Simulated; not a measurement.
# CrSc2F6, LDA +U: a self-consistent calculation at fixed positions

Program: an electronic-structure code (development build), plane waves with its own PAW datasets. The cell is a known structure type with other elements put in, at an estimated volume. It was generated, and needn't be a real material.

## Input

Lengths are in Å, energies in eV and positions fractional. Keys for the starting density, mixing and convergence are left out.

```yaml
crystal:
  lattice:
    - [0.0, 3.77799297, 3.77799297]
    - [3.77799297, 0.0, 3.77799297]
    - [3.77799297, 3.77799297, 0.0]
  atoms:
    - { symbol: Cr, position: [0.0, 0.0, 0.0] }
    - { symbol: Sc, position: [0.25, 0.25, 0.25] }
    - { symbol: Sc, position: [0.75, 0.75, 0.75] }
    - { symbol: F, position: [0.798, 0.202, 0.202] }
    - { symbol: F, position: [0.202, 0.798, 0.202] }
    - { symbol: F, position: [0.202, 0.798, 0.798] }
    - { symbol: F, position: [0.798, 0.202, 0.798] }
    - { symbol: F, position: [0.202, 0.202, 0.798] }
    - { symbol: F, position: [0.798, 0.798, 0.202] }
kpoints:
  mp_grid: { grid: [4, 4, 4], shift: [0.0, 0.0, 0.0] }
magnetization:
  spin_polarized: true
scf:
  occupations: { method: cold, width: 0.0566 }
hamiltonian:
  pseudopotentials: { kind: paw }
  xc: lda
  hubbard:
    projectors: all-electron-ortho-atomic
    sites:
      - { species: Cr, l: d, u_eff: 4.18 }
      - { species: F, l: p, u_eff: 0.0 }
    v: [{ species: [Cr, F], l: [d, p], v: 0.35, r_cut: 1.832 }]
basis:
  ecutwfc: 420
```

## Result

- Free energy: -12250.7692 eV per cell, -1361.1966 eV per atom (its zero depends on the PAW datasets)
- Energy extrapolated to zero smearing: -12250.7685 eV per cell
- Valence electrons: 78
- k-points at the start of the run: 8
- Spin: collinear
- Total spin moment of the cell: about 0.2 μB

Electrons near each atom are the smooth valence density's integral over a sphere (radii in Å: Cr 1.40, Sc 1.40, F 0.96). The spheres may overlap, only waves up to 11 Å⁻¹ are summed, and the values aren't ionic charges. The spin moments are the program's own, from other spheres that don't overlap.

| Atom | Electrons | Spin moment, μB |
|---|---|---|
| Cr 1 | 24.04 | 1.64 |
| Sc 2 | 9.37 | -0.81 |
| Sc 3 | 9.37 | -0.81 |
| F 4 | 7.04 | 0.00 |
| F 5 | 7.04 | 0.00 |
| F 6 | 7.04 | 0.00 |
| F 7 | 7.04 | 0.00 |
| F 8 | 7.04 | 0.00 |
| F 9 | 7.04 | 0.00 |

Long-wave Fourier components of the smooth valence density, as its integral over the cell times exp(-iG·r), in electrons:

| h k l | d, Å | Re | Im |
|---|---|---|---|
| 0 1 0 | 4.362 | 22.3 | 0.00 |
| 1 0 0 | 4.362 | 22.3 | 0.00 |
| 1 1 1 | 4.362 | 22.3 | 0.00 |
| 0 0 1 | 4.362 | 22.3 | 0.00 |
| 0 1 1 | 3.778 | 9.81 | 0.00 |
| 1 0 1 | 3.778 | 9.81 | 0.00 |
| 1 1 0 | 3.778 | 9.81 | 0.00 |
| 1 1 2 | 2.671 | 13.6 | 0.00 |
| 1 -1 0 | 2.671 | 13.6 | 0.00 |
| 0 1 -1 | 2.671 | 13.6 | 0.00 |
| 1 0 -1 | 2.671 | 13.6 | 0.00 |
| 1 2 1 | 2.671 | 13.6 | 0.00 |
| 2 1 1 | 2.671 | 13.6 | 0.00 |
| 0 1 2 | 2.278 | 5.93 | 0.00 |

This state isn't known to be the ground state.
